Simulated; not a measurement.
# CsZnTe3, a composed functional: a self-consistent calculation at fixed positions

Program: an electronic-structure code (development build), plane waves with its own PAW datasets. The cell is a known structure type with other elements put in, then strained and with its atoms displaced. It was generated, and needn't be a real material.

## Input

Lengths are in Å, energies in eV and positions fractional. Keys for the starting density, mixing and convergence are left out.

```yaml
crystal:
  lattice:
    - [5.802201, 0.022406, -0.032798]
    - [0.022406, 5.801863, 0.022489]
    - [-0.032798, 0.022489, 5.75194]
  atoms:
    - { symbol: Cs, position: [0.978733, 0.001422, 0.99096] }
    - { symbol: Zn, position: [0.501532, 0.480901, 0.53461] }
    - { symbol: Te, position: [0.009148, 0.508461, 0.481403] }
    - { symbol: Te, position: [0.491553, 0.028465, 0.520554] }
    - { symbol: Te, position: [0.486852, 0.49974, 0.022957] }
kpoints:
  mp_grid: { grid: [3, 3, 3], shift: [0.0, 0.0, 0.0] }
magnetization:
  spin_polarized: false
scf:
  occupations: { method: fermi_dirac }
  lower_state_search: "off"
hamiltonian:
  pseudopotentials: { kind: paw }
  xc:
    exchange: { pbe: { weight: 1.0, kappa: 0.562, mu: 0.2036 } }
    correlation: lyp
basis:
  ecutwfc: 420
```

## Result

- Free energy: -29820.2799 eV per cell, -5964.0560 eV per atom (its zero depends on the PAW datasets)
- Energy extrapolated to zero smearing: -29820.2087 eV per cell
- Valence electrons: 69
- k-points at the start of the run: 14
- Spin: not polarised

Electrons near each atom are the smooth valence density's integral over a sphere (radii in Å: Cs 1.40, Zn 1.40, Te 1.40). The spheres may overlap, only waves up to 11 Å⁻¹ are summed, and the values aren't ionic charges.

| Atom | Electrons |
|---|---|
| Cs 1 | 6.67 |
| Zn 2 | 11.09 |
| Te 3 | 13.96 |
| Te 4 | 14.00 |
| Te 5 | 13.96 |

Long-wave Fourier components of the smooth valence density, as its integral over the cell times exp(-iG·r), in electrons:

| h k l | d, Å | Re | Im |
|---|---|---|---|
| 1 0 0 | 5.802 | -17.8 | -1.66 |
| 0 1 0 | 5.802 | -17.9 | -3.05 |
| 0 0 1 | 5.752 | -17.5 | 0.87 |
| 1 1 0 | 4.119 | 2.72 | 5.43 |
| 1 0 -1 | 4.108 | 2.75 | 3.88 |
| 0 1 1 | 4.101 | 3.27 | 5.26 |
| 1 -1 0 | 4.087 | 2.81 | -2.28 |
| 0 1 -1 | 4.069 | 2.07 | -0.18 |
| 1 0 1 | 4.061 | 2.33 | -2.14 |
| 1 -1 -1 | 3.353 | 24.5 | 4.22 |
| 1 1 -1 | 3.353 | 25.4 | -2.60 |
| 1 1 1 | 3.345 | 25.1 | -1.54 |
| 1 -1 1 | 3.310 | 25.5 | 5.28 |
| 2 0 0 | 2.901 | 37.9 | 1.97 |

This state isn't known to be the ground state.
